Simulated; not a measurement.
# AuPb2, r2SCAN: a self-consistent calculation at fixed positions

Program: an electronic-structure code (development build), plane waves with its own PAW datasets. The cell is a known structure type with other elements put in, at an estimated volume. It was generated, and needn't be a real material.

## Input

Lengths are in Å, energies in eV and positions fractional. Keys for the starting density, mixing and convergence are left out.

```yaml
crystal:
  lattice:
    - [0.0, 3.444232, 0.0]
    - [3.444232, 0.0, 0.0]
    - [1.722116, 1.722116, -6.650277]
  atoms:
    - { symbol: Au, position: [0.0, 0.0, 0.0] }
    - { symbol: Pb, position: [0.363, 0.363, 0.274] }
    - { symbol: Pb, position: [0.637, 0.637, 0.726] }
kpoints:
  mp_grid: { grid: [5, 5, 3], shift: [0.5, 0.5, 0.0] }
magnetization:
  spin_polarized: false
scf:
  occupations: { method: fermi_dirac }
  lower_state_search: "off"
hamiltonian:
  pseudopotentials: { kind: paw }
  xc: r2scan
basis:
  ecutwfc: 500
```

## Result

- Free energy: -37005.2544 eV per cell, -12335.0848 eV per atom (its zero depends on the PAW datasets)
- Energy extrapolated to zero smearing: -37005.2245 eV per cell
- Valence electrons: 47
- k-points at the start of the run: 24
- Spin: not polarised

Electrons near each atom are the smooth valence density's integral over a sphere (radii in Å: Au 1.40, Pb 1.40). The spheres may overlap, only waves up to 11 Å⁻¹ are summed, and the values aren't ionic charges.

| Atom | Electrons |
|---|---|
| Au 1 | 17.85 |
| Pb 2 | 11.98 |
| Pb 3 | 11.98 |

Long-wave Fourier components of the smooth valence density, as its integral over the cell times exp(-iG·r), in electrons:

| h k l | d, Å | Re | Im |
|---|---|---|---|
| 0 0 1 | 6.650 | 13.5 | 0.00 |
| 0 1 0 | 3.334 | 2.04 | 0.00 |
| 0 1 1 | 3.334 | 2.04 | 0.00 |
| 1 0 0 | 3.334 | 2.04 | 0.00 |
| 1 0 1 | 3.334 | 2.04 | 0.00 |
| 0 0 2 | 3.325 | -2.98 | 0.00 |
| 0 1 2 | 2.720 | 22.1 | 0.00 |
| 0 1 -1 | 2.720 | 22.0 | 0.00 |
| 1 0 2 | 2.720 | 22.1 | 0.00 |
| 1 0 -1 | 2.720 | 22.0 | 0.00 |
| 1 1 1 | 2.435 | 21.0 | 0.00 |
| 1 -1 0 | 2.435 | 21.0 | 0.00 |
| 1 1 0 | 2.287 | 6.96 | 0.00 |
| 1 1 2 | 2.287 | 6.96 | 0.00 |

This state isn't known to be the ground state.
